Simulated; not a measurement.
# Ti2O4Te6, r2SCAN +U: a self-consistent calculation at fixed positions

Program: an electronic-structure code (development build), plane waves with its own PAW datasets. The cell is a known structure type with other elements put in, at an estimated volume. It was generated, and needn't be a real material.

## Input

Lengths are in Å, energies in eV and positions fractional. Keys for the starting density, mixing and convergence are left out.

```yaml
crystal:
  lattice:
    - [0.0, 3.92022, 0.0]
    - [9.766628, -1.96011, 0.0]
    - [0.713663, 0.0, -6.953401]
  atoms:
    - { symbol: Ti, position: [0.35328, 0.70656, 0.0604] }
    - { symbol: Ti, position: [0.64672, 0.29344, 0.9396] }
    - { symbol: O, position: [0.28715, 0.5743, 0.4291] }
    - { symbol: O, position: [0.71285, 0.4257, 0.5709] }
    - { symbol: Te, position: [0.24744, 0.49488, 0.79081] }
    - { symbol: Te, position: [0.75256, 0.50512, 0.20919] }
    - { symbol: O, position: [0.04457, 0.08914, 0.8456] }
    - { symbol: O, position: [0.95543, 0.91086, 0.1544] }
    - { symbol: Te, position: [0.41811, 0.83622, 0.36949] }
    - { symbol: Te, position: [0.58189, 0.16378, 0.63051] }
    - { symbol: Te, position: [0.08826, 0.17652, 0.17152] }
    - { symbol: Te, position: [0.91174, 0.82348, 0.82848] }
kpoints:
  mp_grid: { grid: [5, 2, 3], shift: [0.5, 0.5, 0.0] }
magnetization:
  spin_polarized: false
scf:
  occupations: { method: fermi_dirac }
  lower_state_search: "off"
hamiltonian:
  pseudopotentials: { kind: paw }
  xc: r2scan
  hubbard:
    projectors: all-electron-ortho-atomic
    sites: [{ species: Ti, l: d, u_eff: 1.46 }]
basis:
  ecutwfc: 500
```

## Result

- Free energy: -49238.7422 eV per cell, -4103.2285 eV per atom (its zero depends on the PAW datasets)
- Energy extrapolated to zero smearing: -49238.6272 eV per cell
- Valence electrons: 144
- k-points at the start of the run: 15
- Spin: not polarised

Electrons near each atom are the smooth valence density's integral over a sphere (radii in Å: Ti 1.40, O 0.95, Te 1.40). The spheres may overlap, only waves up to 11 Å⁻¹ are summed, and the values aren't ionic charges.

| Atom | Electrons |
|---|---|
| Ti 1 | 10.77 |
| Ti 2 | 10.77 |
| O 3 | 5.39 |
| O 4 | 5.39 |
| Te 5 | 13.95 |
| Te 6 | 13.95 |
| O 7 | 5.42 |
| O 8 | 5.42 |
| Te 9 | 13.87 |
| Te 10 | 13.87 |
| Te 11 | 14.04 |
| Te 12 | 14.04 |

Eigenvalues of the Hubbard occupation matrices (for one spin):

- Ti 1 3d: 0.14 0.16 0.23 0.41 0.41
- Ti 2 3d: 0.14 0.16 0.23 0.41 0.41

Long-wave Fourier components of the smooth valence density, as its integral over the cell times exp(-iG·r), in electrons:

| h k l | d, Å | Re | Im |
|---|---|---|---|
| 0 1 0 | 9.716 | -7.82 | 0.00 |
| 0 0 1 | 6.953 | 17.2 | 0.00 |
| 0 1 1 | 5.949 | 9.25 | 0.00 |
| 0 1 -1 | 5.399 | -11.6 | 0.00 |
| 0 2 0 | 4.858 | -7.06 | 0.00 |
| 0 2 1 | 4.188 | -12.8 | 0.00 |
| 1 0 0 | 3.843 | -3.01 | 0.00 |
| 1 -1 0 | 3.843 | -3.02 | 0.00 |
| 0 2 -1 | 3.804 | -7.96 | 0.00 |
| 0 0 2 | 3.477 | -16.9 | 0.00 |
| 1 0 1 | 3.393 | 15.3 | 0.00 |
| 1 -1 -1 | 3.393 | 15.3 | 0.00 |
| 0 1 2 | 3.385 | -20.1 | 0.00 |
| 1 1 0 | 3.354 | 23.5 | 0.00 |

This state isn't known to be the ground state.
